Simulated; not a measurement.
# Rb2KF6V, a composed functional: a self-consistent calculation at fixed positions

Program: an electronic-structure code (development build), plane waves with its own PAW datasets. The cell is a slab in vacuum. It was generated, and needn't be a real material.

## Input

Lengths are in Å, energies in eV and positions fractional. Keys for the starting density, mixing and convergence are left out.

```yaml
crystal:
  lattice:
    - [6.286891, 0.0, 0.0]
    - [3.113539, 5.465087, 0.0]
    - [0.0, 0.0, 20.86174945]
  atoms:
    - { symbol: Rb, position: [0.47286, 0.481019, 0.5299487] }
    - { symbol: Rb, position: [0.795586, 0.763133, 0.40744426] }
    - { symbol: K, position: [0.811949, 0.761462, 0.59255574] }
    - { symbol: F, position: [0.956551, 0.436332, 0.51823271] }
    - { symbol: F, position: [0.404208, 0.975461, 0.51411316] }
    - { symbol: F, position: [0.271603, 0.811529, 0.43035097] }
    - { symbol: F, position: [0.854487, 0.226753, 0.42296503] }
    - { symbol: F, position: [0.232768, 0.324315, 0.41184841] }
    - { symbol: F, position: [0.963126, 0.002448, 0.53708545] }
    - { symbol: V, position: [0.134597, 0.126209, 0.4691365] }
kpoints:
  mp_grid: { grid: [4, 4, 1], shift: [0.5, 0.5, 0.0] }
magnetization:
  spin_polarized: false
scf:
  occupations: { method: fermi_dirac, width: 0.0209 }
  lower_state_search: "off"
hamiltonian:
  pseudopotentials: { kind: paw }
  xc: { exchange: r2scan, correlation: pbesol }
efield:
  axis: 3
  dipole_correction: true
basis:
  ecutwfc: 500
```

## Result

- Free energy: -15913.8187 eV per cell, -1591.3819 eV per atom (its zero depends on the PAW datasets)
- Energy extrapolated to zero smearing: -15913.8075 eV per cell
- Valence electrons: 82
- k-points at the start of the run: 8
- Spin: not polarised

Electrons near each atom are the smooth valence density's integral over a sphere (radii in Å: Rb 1.40, K 1.40, F 0.96, V 1.40). The spheres may overlap, only waves up to 11 Å⁻¹ are summed, and the values aren't ionic charges.

| Atom | Electrons |
|---|---|
| Rb 1 | 7.46 |
| Rb 2 | 7.45 |
| K 3 | 7.87 |
| F 4 | 6.77 |
| F 5 | 6.81 |
| F 6 | 6.76 |
| F 7 | 6.76 |
| F 8 | 6.72 |
| F 9 | 6.73 |
| V 10 | 13.27 |

Long-wave Fourier components of the smooth valence density, as its integral over the cell times exp(-iG·r), in electrons:

| h k l | d, Å | Re | Im |
|---|---|---|---|
| 0 0 1 | 20.862 | -75.1 | -7.74 |
| 0 0 2 | 10.431 | 57.0 | 13.1 |
| 0 0 3 | 6.954 | -33.6 | -13.9 |
| 0 1 0 | 5.465 | 9.51 | -2.77 |
| 1 0 0 | 5.463 | 16.6 | -4.66 |
| 1 1 0 | 5.437 | -5.00 | -14.7 |
| 0 1 1 | 5.287 | -14.1 | 2.62 |
| 0 1 -1 | 5.287 | -4.32 | 4.93 |
| 1 0 1 | 5.284 | -20.6 | 3.40 |
| 1 0 -1 | 5.284 | -9.48 | 7.81 |
| 1 1 1 | 5.261 | -0.49 | 14.9 |
| 1 1 -1 | 5.261 | 7.33 | 15.1 |
| 0 0 4 | 5.215 | 11.6 | 9.99 |
| 0 1 2 | 4.841 | 16.8 | -3.88 |

This state isn't known to be the ground state.
